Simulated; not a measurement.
# F6CoSn, PBE +U: a self-consistent calculation at fixed positions

Program: an electronic-structure code (development build), plane waves with its own PAW datasets. The cell is a slab in vacuum. It was generated, and needn't be a real material.

## Input

Lengths are in Å, energies in eV and positions fractional. Keys for the starting density, mixing and convergence are left out.

```yaml
crystal:
  lattice:
    - [5.378097, 0.0, 0.0]
    - [-2.698482, 4.898299, 0.0]
    - [0.0, 0.0, 16.267133]
  atoms:
    - { symbol: F, position: [0.836833, 0.212874, 0.029898] }
    - { symbol: F, position: [0.679365, 0.048746, 0.195692] }
    - { symbol: F, position: [0.198751, 0.111964, 0.145185] }
    - { symbol: F, position: [0.290692, 0.714524, 0.062186] }
    - { symbol: F, position: [0.824119, 0.550101, 0.188544] }
    - { symbol: F, position: [0.28594, 0.45771, 0.232812] }
    - { symbol: Co, position: [0.570394, 0.460984, 0.057077] }
    - { symbol: Sn, position: [0.252197, 0.842413, 0.179007] }
kpoints:
  mp_grid: { grid: [4, 4, 1], shift: [0.5, 0.0, 0.0] }
magnetization:
  spin_polarized: true
scf:
  occupations: { method: fermi_dirac }
hamiltonian:
  pseudopotentials: { kind: paw }
  xc: pbe
  hubbard:
    projectors: all-electron-ortho-atomic
    sites: [{ species: Co, l: d, u_eff: 4.99 }]
basis:
  ecutwfc: 420
```

## Result

- Free energy: -15992.9608 eV per cell, -1999.1201 eV per atom (its zero depends on the PAW datasets)
- Energy extrapolated to zero smearing: -15992.9550 eV per cell
- Valence electrons: 73
- k-points at the start of the run: 8
- Spin: collinear
- Total spin moment of the cell: about 3.0 μB

Electrons near each atom are the smooth valence density's integral over a sphere (radii in Å: F 0.96, Co 1.39, Sn 1.40). The spheres may overlap, only waves up to 11 Å⁻¹ are summed, and the values aren't ionic charges. The spin moments are the program's own, from other spheres that don't overlap.

| Atom | Electrons | Spin moment, μB |
|---|---|---|
| F 1 | 6.54 | 0.00 |
| F 2 | 6.62 | 0.00 |
| F 3 | 6.80 | 0.01 |
| F 4 | 6.65 | 0.00 |
| F 5 | 6.61 | 0.02 |
| F 6 | 6.55 | 0.00 |
| Co 7 | 15.20 | 2.79 |
| Sn 8 | 12.69 | 0.00 |

Eigenvalues of the Hubbard occupation matrices (spin up; spin down):

- Co 7 3d: 1.00 1.00 1.00 1.00 1.00; 0.02 0.03 0.08 1.00 1.00

Long-wave Fourier components of the smooth valence density, as the integral over the cell of the density times exp(-iG·r), in electrons:

| h k l | d, Å | Re | Im |
|---|---|---|---|
| 0 0 1 | 16.267 | 44.6 | -47.5 |
| 0 0 2 | 8.134 | -3.30 | -44.6 |
| 0 0 3 | 5.422 | -15.4 | -10.4 |
| 0 1 0 | 4.898 | -9.50 | -0.61 |
| 1 -1 0 | 4.718 | -5.18 | -6.10 |
| 1 0 0 | 4.711 | -10.6 | -5.63 |
| 0 1 1 | 4.690 | -5.30 | -0.21 |
| 0 1 -1 | 4.690 | -11.1 | -4.89 |
| 1 -1 1 | 4.532 | -6.07 | -1.09 |
| 1 -1 -1 | 4.532 | 2.73 | -10.4 |
| 1 0 1 | 4.525 | -17.5 | 5.16 |
| 1 0 -1 | 4.525 | -0.35 | -3.75 |
| 0 1 2 | 4.196 | -6.41 | -4.31 |
| 0 1 -2 | 4.196 | -10.9 | -8.60 |

This state isn't known to be the ground state.
